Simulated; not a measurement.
# CoS4Mo2, r2SCAN: a self-consistent calculation at fixed positions

Program: an electronic-structure code (development build), plane waves with its own PAW datasets. The cell is strained, with displaced atoms. It was generated, and needn't be a real material.

## Input

Lengths are in Å, energies in eV and positions fractional. Keys for the starting density, mixing and convergence are left out.

```yaml
crystal:
  lattice:
    - [0.008592, 3.325565, -0.018708]
    - [3.708952, -1.682567, 5.196094]
    - [2.782712, 0.036945, -5.127739]
  atoms:
    - { symbol: Co, position: [0.011527, 0.979503, 0.99744] }
    - { symbol: S, position: [0.370054, 0.730322, 0.029378] }
    - { symbol: S, position: [0.625386, 0.276653, 0.966959] }
    - { symbol: S, position: [0.068058, 0.206334, 0.431666] }
    - { symbol: S, position: [0.889102, 0.789183, 0.586903] }
    - { symbol: Mo, position: [0.285812, 0.510965, 0.315446] }
    - { symbol: Mo, position: [0.714944, 0.481169, 0.677981] }
kpoints:
  mp_grid: { grid: [6, 3, 4], shift: [0.5, 0.0, 0.5] }
magnetization:
  spin_polarized: false
scf:
  occupations: { method: fermi_dirac }
  lower_state_search: "off"
hamiltonian:
  pseudopotentials: { kind: paw }
  xc: r2scan
basis:
  ecutwfc: 500
```

## Result

- Free energy: -18694.4107 eV per cell, -2670.6301 eV per atom (its zero depends on the PAW datasets)
- Energy extrapolated to zero smearing: -18694.3504 eV per cell
- Valence electrons: 69
- k-points at the start of the run: 36
- Spin: not polarised

Electrons near each atom are the smooth valence density's integral over a sphere (radii in Å: Co 1.39, S 1.32, Mo 1.40). The spheres may overlap, only waves up to 11 Å⁻¹ are summed, and the values aren't ionic charges.

| Atom | Electrons |
|---|---|
| Co 1 | 16.90 |
| S 2 | 5.50 |
| S 3 | 5.46 |
| S 4 | 5.67 |
| S 5 | 5.76 |
| Mo 6 | 12.86 |
| Mo 7 | 12.98 |

Long-wave Fourier components of the smooth valence density, as its integral over the cell times exp(-iG·r), in electrons:

| h k l | d, Å | Re | Im |
|---|---|---|---|
| 0 1 0 | 5.738 | -6.73 | 1.48 |
| 0 0 1 | 5.247 | 6.61 | 0.62 |
| 0 1 -1 | 5.153 | 21.5 | 1.98 |
| 0 1 1 | 3.232 | 17.6 | 2.45 |
| 1 -1 0 | 3.195 | 15.5 | -2.32 |
| 1 0 0 | 3.193 | 10.1 | -0.33 |
| 0 2 -1 | 3.166 | 9.12 | 3.77 |
| 0 1 -2 | 2.916 | 17.1 | 0.69 |
| 1 -1 1 | 2.905 | 21.0 | -2.57 |
| 1 0 -1 | 2.873 | 21.7 | -1.89 |
| 0 2 0 | 2.869 | 17.5 | 4.00 |
| 0 0 2 | 2.624 | 9.20 | -0.14 |
| 1 0 1 | 2.603 | -5.82 | -1.21 |
| 1 -1 -1 | 2.581 | -7.55 | -2.64 |

This state isn't known to be the ground state.
